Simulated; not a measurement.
# Sr2Mg2F8, LDA: a self-consistent calculation at fixed positions

Program: an electronic-structure code (development build), plane waves with its own PAW datasets. The cell is a slab in vacuum. It was generated, and needn't be a real material.

## Input

Lengths are in Å, energies in eV and positions fractional. Keys for the starting density, mixing and convergence are left out.

```yaml
crystal:
  lattice:
    - [3.854058, 0.0, 0.0]
    - [2.105797, -7.093011, 0.0]
    - [0.0, 0.0, 18.312281]
  atoms:
    - { symbol: Sr, position: [0.731631, 0.669018, 0.047909] }
    - { symbol: Sr, position: [0.319112, 0.326936, 0.210237] }
    - { symbol: Mg, position: [0.07634, 0.868475, 0.175608] }
    - { symbol: Mg, position: [0.88887, 0.141747, 0.036832] }
    - { symbol: F, position: [0.256505, 0.635693, 0.278937] }
    - { symbol: F, position: [0.795088, 0.312226, 0.115741] }
    - { symbol: F, position: [0.00243, 0.070997, 0.219438] }
    - { symbol: F, position: [0.041909, 0.932539, 0.087295] }
    - { symbol: F, position: [0.196232, 0.590294, 0.13105] }
    - { symbol: F, position: [0.705973, 0.404428, 0.271817] }
    - { symbol: F, position: [0.53917, 0.88813, 0.173307] }
    - { symbol: F, position: [0.394161, 0.184782, 0.020207] }
kpoints:
  mp_grid: { grid: [5, 3, 1], shift: [0.5, 0.5, 0.0] }
magnetization:
  spin_polarized: false
scf:
  occupations: { method: fermi_dirac, width: 0.0229 }
  lower_state_search: "off"
hamiltonian:
  pseudopotentials: { kind: paw }
  xc: lda
basis:
  ecutwfc: 420
```

## Result

- Free energy: -17053.8129 eV per cell, -1421.1511 eV per atom (its zero depends on the PAW datasets)
- Energy extrapolated to zero smearing: -17053.7976 eV per cell
- Valence electrons: 96
- k-points at the start of the run: 8
- Spin: not polarised

Electrons near each atom are the smooth valence density's integral over a sphere (radii in Å: Sr 1.40, Mg 1.40, F 0.96). The spheres may overlap, only waves up to 11 Å⁻¹ are summed, and the values aren't ionic charges.

| Atom | Electrons |
|---|---|
| Sr 1 | 7.98 |
| Sr 2 | 8.21 |
| Mg 3 | 11.62 |
| Mg 4 | 10.25 |
| F 5 | 6.51 |
| F 6 | 6.71 |
| F 7 | 6.79 |
| F 8 | 6.84 |
| F 9 | 6.71 |
| F 10 | 6.64 |
| F 11 | 6.74 |
| F 12 | 6.70 |

Long-wave Fourier components of the smooth valence density, as the integral over the cell of the density times exp(-iG·r), in electrons:

| h k l | d, Å | Re | Im |
|---|---|---|---|
| 0 0 1 | 18.312 | 50.5 | -64.6 |
| 0 0 2 | 9.156 | -11.3 | -46.4 |
| 0 1 0 | 7.093 | 5.76 | -3.88 |
| 0 1 1 | 6.614 | 11.6 | -4.10 |
| 0 1 -1 | 6.614 | 9.99 | -3.68 |
| 0 0 3 | 6.104 | -10.1 | -5.06 |
| 0 1 2 | 5.607 | 10.3 | -15.8 |
| 0 1 -2 | 5.607 | 5.26 | 5.79 |
| 0 1 3 | 4.627 | -3.56 | -16.0 |
| 0 1 -3 | 4.627 | -8.82 | -3.09 |
| 0 0 4 | 4.578 | 10.2 | -5.22 |
| 0 1 4 | 3.846 | -3.87 | -4.18 |
| 0 1 -4 | 3.846 | 4.25 | -22.3 |
| 1 1 0 | 3.742 | 22.7 | 2.90 |

This state isn't known to be the ground state.
